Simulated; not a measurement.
# F6Cr2K2, r2SCAN: a self-consistent calculation at fixed positions

Program: an electronic-structure code (development build), plane waves with its own PAW datasets. The cell is a slab in vacuum. It was generated, and needn't be a real material.

## Input

Lengths are in Å, energies in eV and positions fractional. Keys for the starting density, mixing and convergence are left out.

```yaml
crystal:
  lattice:
    - [5.950281, 0.0, 0.0]
    - [-2.871224, 5.208228, 0.0]
    - [0.0, 0.0, 20.72230015]
  atoms:
    - { symbol: F, position: [0.996965, 0.965307, 0.53117648], spin: 0.0 }
    - { symbol: F, position: [0.689261, 0.299929, 0.41125823], spin: 0.0 }
    - { symbol: Cr, position: [0.855405, 0.131691, 0.47039917], spin: 3.0 }
    - { symbol: Cr, position: [0.154339, 0.813509, 0.58981388], spin: 3.0 }
    - { symbol: K, position: [0.200693, 0.808972, 0.41137537], spin: 0.0 }
    - { symbol: K, position: [0.506504, 0.478437, 0.53174871], spin: 0.0 }
    - { symbol: F, position: [0.988818, 0.445442, 0.52744252], spin: 0.0 }
    - { symbol: F, position: [0.21862, 0.300697, 0.41018613], spin: 0.0 }
    - { symbol: F, position: [0.707538, 0.81275, 0.41685486], spin: 0.0 }
    - { symbol: F, position: [0.474413, 0.973606, 0.53195786], spin: 0.0 }
kpoints:
  mp_grid: { grid: [4, 4, 1], shift: [0.0, 0.5, 0.0] }
magnetization:
  spin_polarized: true
scf:
  occupations: { method: cold, width: 0.0173 }
hamiltonian:
  pseudopotentials: { kind: paw }
  xc: r2scan
efield:
  axis: 3
  dipole_correction: true
basis:
  ecutwfc: 500
```

## Result

- Free energy: -14715.3333 eV per cell, -1471.5333 eV per atom (its zero depends on the PAW datasets)
- Energy extrapolated to zero smearing: -14715.3333 eV per cell
- Valence electrons: 88
- k-points at the start of the run: 8
- Spin: collinear
- Total spin moment of the cell: about 8.0 μB

Electrons near each atom are the smooth valence density's integral over a sphere (radii in Å: F 0.96, Cr 1.40, K 1.40). The spheres may overlap, only waves up to 11 Å⁻¹ are summed, and the values aren't ionic charges. The spin moments are the program's own, from other spheres that don't overlap.

| Atom | Electrons | Spin moment, μB |
|---|---|---|
| F 1 | 6.75 | 0.02 |
| F 2 | 6.65 | -0.02 |
| Cr 3 | 13.02 | 2.62 |
| Cr 4 | 12.98 | 3.37 |
| K 5 | 7.79 | 0.00 |
| K 6 | 7.79 | 0.01 |
| F 7 | 6.72 | 0.03 |
| F 8 | 6.63 | -0.05 |
| F 9 | 6.68 | 0.01 |
| F 10 | 6.71 | 0.01 |

Long-wave Fourier components of the smooth valence density, as its integral over the cell times exp(-iG·r), in electrons:

| h k l | d, Å | Re | Im |
|---|---|---|---|
| 0 0 1 | 20.722 | -79.8 | -5.20 |
| 0 0 2 | 10.361 | 58.2 | 8.04 |
| 0 0 3 | 6.907 | -30.3 | -6.96 |
| 1 0 0 | 5.211 | 12.8 | -1.31 |
| 0 1 0 | 5.208 | 13.2 | 1.61 |
| 0 0 4 | 5.181 | 4.40 | 1.84 |
| 1 -1 0 | 5.122 | -7.32 | -0.66 |
| 1 0 1 | 5.054 | -5.26 | 2.18 |
| 1 0 -1 | 5.054 | -18.0 | -2.70 |
| 0 1 1 | 5.051 | -19.7 | 0.60 |
| 0 1 -1 | 5.051 | -4.63 | -1.04 |
| 1 -1 1 | 4.973 | 13.3 | -3.98 |
| 1 -1 -1 | 4.973 | -0.56 | 1.97 |
| 1 0 2 | 4.655 | -2.48 | 0.56 |

This state isn't known to be the ground state.
